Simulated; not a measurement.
# Sc3SnSi, r2SCAN: a self-consistent calculation at fixed positions

Program: an electronic-structure code (development build), plane waves with its own PAW datasets. The cell is a known structure type with other elements put in, at an estimated volume, with no exact symmetry. It was generated, and needn't be a real material.

## Input

Lengths are in Å, energies in eV and positions fractional. Keys for the starting density, mixing and convergence are left out.

```yaml
crystal:
  lattice:
    - [4.70044263, -0.00388482, 0.00830564]
    - [-0.00388482, 4.5995219, -0.04450291]
    - [0.00830564, -0.04450291, 4.81569785]
  atoms:
    - { symbol: Sc, position: [0.015221, 0.496718, 0.501873] }
    - { symbol: Sc, position: [0.495291, 0.0009, 0.51808] }
    - { symbol: Sc, position: [0.504151, 0.502714, 0.012248] }
    - { symbol: Sn, position: [0.98424, 0.992919, 0.00488] }
    - { symbol: Si, position: [0.497954, 0.497431, 0.50384] }
kpoints:
  mp_grid: { grid: [4, 4, 4], shift: [0.5, 0.5, 0.5] }
magnetization:
  spin_polarized: false
scf:
  occupations: { method: fermi_dirac, width: 0.0218 }
  lower_state_search: "off"
hamiltonian:
  pseudopotentials: { kind: paw }
  xc: r2scan
basis:
  ecutwfc: 500
```

## Result

- Free energy: -13100.8881 eV per cell, -2620.1776 eV per atom (its zero depends on the PAW datasets)
- Energy extrapolated to zero smearing: -13100.8849 eV per cell
- Valence electrons: 51
- k-points at the start of the run: 32
- Spin: not polarised

Electrons near each atom are the smooth valence density's integral over a sphere (radii in Å: Sc 1.40, Sn 1.40, Si 1.40). The spheres may overlap, only waves up to 11 Å⁻¹ are summed, and the values aren't ionic charges.

| Atom | Electrons |
|---|---|
| Sc 1 | 9.78 |
| Sc 2 | 9.85 |
| Sc 3 | 9.70 |
| Sn 4 | 12.27 |
| Si 5 | 4.36 |

Long-wave Fourier components of the smooth valence density, as its integral over the cell times exp(-iG·r), in electrons:

| h k l | d, Å | Re | Im |
|---|---|---|---|
| 0 0 1 | 4.815 | -0.15 | 0.14 |
| 1 0 0 | 4.700 | -0.21 | 0.20 |
| 0 1 0 | 4.599 | -0.09 | 0.36 |
| 1 0 1 | 3.369 | 3.83 | 1.49 |
| 1 0 -1 | 3.358 | 3.66 | 2.46 |
| 0 1 -1 | 3.358 | 3.79 | -0.19 |
| 0 1 1 | 3.295 | 3.74 | 1.63 |
| 1 -1 0 | 3.290 | 3.68 | 0.98 |
| 1 1 0 | 3.285 | 3.55 | 1.38 |
| 1 -1 1 | 2.737 | 24.0 | -1.52 |
| 1 1 -1 | 2.728 | 23.8 | 1.85 |
| 1 1 1 | 2.700 | 23.6 | -0.90 |
| 1 -1 -1 | 2.696 | 23.6 | 1.24 |
| 0 0 2 | 2.408 | 22.0 | -2.45 |

This state isn't known to be the ground state.
